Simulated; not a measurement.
# Ti2Se4Hg, PBEsol +U: a self-consistent calculation at fixed positions

Program: an electronic-structure code (development build), plane waves with its own PAW datasets. The cell is a known structure type with other elements put in, at an estimated volume. It was generated, and needn't be a real material.

## Input

Lengths are in Å, energies in eV and positions fractional. Keys for the starting density, mixing and convergence are left out.

```yaml
crystal:
  lattice:
    - [0.0, 5.581146, 0.0]
    - [5.581146, 0.0, 0.0]
    - [2.790573, 2.790573, -5.263758]
  atoms:
    - { symbol: Ti, position: [0.75, 0.25, 0.5] }
    - { symbol: Se, position: [0.375, 0.375, 0.75] }
    - { symbol: Se, position: [0.625, 0.125, 0.25] }
    - { symbol: Se, position: [0.875, 0.875, 0.75] }
    - { symbol: Se, position: [0.125, 0.625, 0.25] }
    - { symbol: Ti, position: [0.5, 0.5, 0.0] }
    - { symbol: Hg, position: [0.0, 0.0, 0.0] }
kpoints:
  mp_grid: { grid: [4, 4, 4], shift: [0.0, 0.0, 0.0] }
magnetization:
  spin_polarized: true
scf:
  occupations: { method: fermi_dirac }
hamiltonian:
  pseudopotentials: { kind: paw }
  xc: pbesol
  hubbard:
    projectors: all-electron-ortho-atomic
    sites:
      - { species: Ti, l: d, u_eff: 1.62 }
      - { species: Se, l: p, u_eff: 0.0 }
    v: [{ species: [Ti, Se], l: [d, p], v: 1.48, r_cut: 2.846 }]
basis:
  ecutwfc: 420
```

## Result

- Free energy: -40315.6206 eV per cell, -5759.3744 eV per atom (its zero depends on the PAW datasets)
- Energy extrapolated to zero smearing: -40315.5715 eV per cell
- Valence electrons: 108
- k-points at the start of the run: 14
- Spin: collinear
- Total spin moment of the cell: about 1.8 μB

Electrons near each atom are the smooth valence density's integral over a sphere (radii in Å: Ti 1.40, Se 1.40, Hg 1.40). The spheres may overlap, only waves up to 11 Å⁻¹ are summed, and the values aren't ionic charges. The spin moments are the program's own, from other spheres that don't overlap.

| Atom | Electrons | Spin moment, μB |
|---|---|---|
| Ti 1 | 11.23 | 0.73 |
| Se 2 | 15.36 | -0.03 |
| Se 3 | 15.36 | -0.03 |
| Se 4 | 15.36 | -0.03 |
| Se 5 | 15.36 | -0.03 |
| Ti 6 | 11.20 | 0.59 |
| Hg 7 | 19.08 | 0.02 |

Long-wave Fourier components of the smooth valence density, as its integral over the cell times exp(-iG·r), in electrons:

| h k l | d, Å | Re | Im |
|---|---|---|---|
| 0 0 1 | 5.264 | 16.8 | 0.00 |
| 0 1 0 | 4.931 | 6.79 | -9.65 |
| 0 1 1 | 4.931 | 6.79 | 9.65 |
| 1 0 0 | 4.931 | 6.79 | 9.65 |
| 1 0 1 | 4.931 | 6.79 | -9.65 |
| 1 1 1 | 3.946 | 14.9 | 0.00 |
| 1 -1 0 | 3.946 | 14.9 | 0.00 |
| 1 1 0 | 3.158 | 28.1 | 45.1 |
| 1 -1 1 | 3.158 | 28.1 | 45.1 |
| 1 -1 -1 | 3.158 | 28.1 | -45.1 |
| 1 1 2 | 3.158 | 28.1 | -45.1 |
| 0 1 -1 | 2.971 | 5.13 | 7.22 |
| 1 0 -1 | 2.971 | 5.13 | -7.22 |
| 0 1 2 | 2.971 | 5.13 | -7.22 |

This state isn't known to be the ground state.
